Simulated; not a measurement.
# Pd, r2SCAN: a self-consistent calculation at fixed positions

Program: an electronic-structure code (development build), plane waves with its own PAW datasets. The system is an isolated atom, molecule or cluster in a periodic box.

## Input

Lengths are in Å, energies in eV and positions fractional. Keys for the starting density, mixing and convergence are left out.

```yaml
crystal:
  lattice:
    - [8.190782, 0.0, 0.0]
    - [0.0, 8.190782, 0.0]
    - [0.0, 0.0, 8.190782]
  atoms:
    - { symbol: Pd, position: [0.5, 0.5, 0.5], spin: 2.0 }
kpoints:
  mp_grid: { grid: [1, 1, 1], shift: [0.0, 0.0, 0.0] }
magnetization:
  spin_polarized: true
scf:
  occupations: { method: gaussian, width: 0.0555 }
hamiltonian:
  pseudopotentials: { kind: paw }
  xc: r2scan
basis:
  ecutwfc: 500
```

## Result

- Free energy: -6981.6582 eV per cell, -6981.6582 eV per atom (its zero depends on the PAW datasets)
- Energy extrapolated to zero smearing: -6981.6582 eV per cell
- Valence electrons: 18
- k-points at the start of the run: 1 (the crystal's symmetry wasn't imposed)
- Spin: collinear, with every site's spin moment under 0.01 μB

Electrons near each atom are the smooth valence density's integral over a sphere (radii in Å: Pd 1.40). The spheres may overlap, only waves up to 11 Å⁻¹ are summed, and the values aren't ionic charges.

| Atom | Electrons |
|---|---|
| Pd 1 | 17.03 |

Long-wave Fourier components of the smooth valence density, as its integral over the cell times exp(-iG·r), in electrons:

| h k l | d, Å | Re | Im |
|---|---|---|---|
| 0 0 1 | 8.191 | -16.9 | 0.00 |
| 0 1 0 | 8.191 | -16.9 | 0.00 |
| 1 0 0 | 8.191 | -16.9 | 0.00 |
| 0 1 1 | 5.792 | 15.9 | 0.00 |
| 0 1 -1 | 5.792 | 15.9 | 0.00 |
| 1 0 1 | 5.792 | 15.9 | 0.00 |
| 1 0 -1 | 5.792 | 15.9 | 0.00 |
| 1 1 0 | 5.792 | 15.9 | 0.00 |
| 1 -1 0 | 5.792 | 15.9 | 0.00 |
| 1 1 1 | 4.729 | -15.1 | 0.00 |
| 1 1 -1 | 4.729 | -15.0 | 0.00 |
| 1 -1 1 | 4.729 | -15.0 | 0.00 |
| 1 -1 -1 | 4.729 | -15.1 | 0.00 |
| 0 0 2 | 4.095 | 14.2 | 0.00 |

This state isn't known to be the ground state.
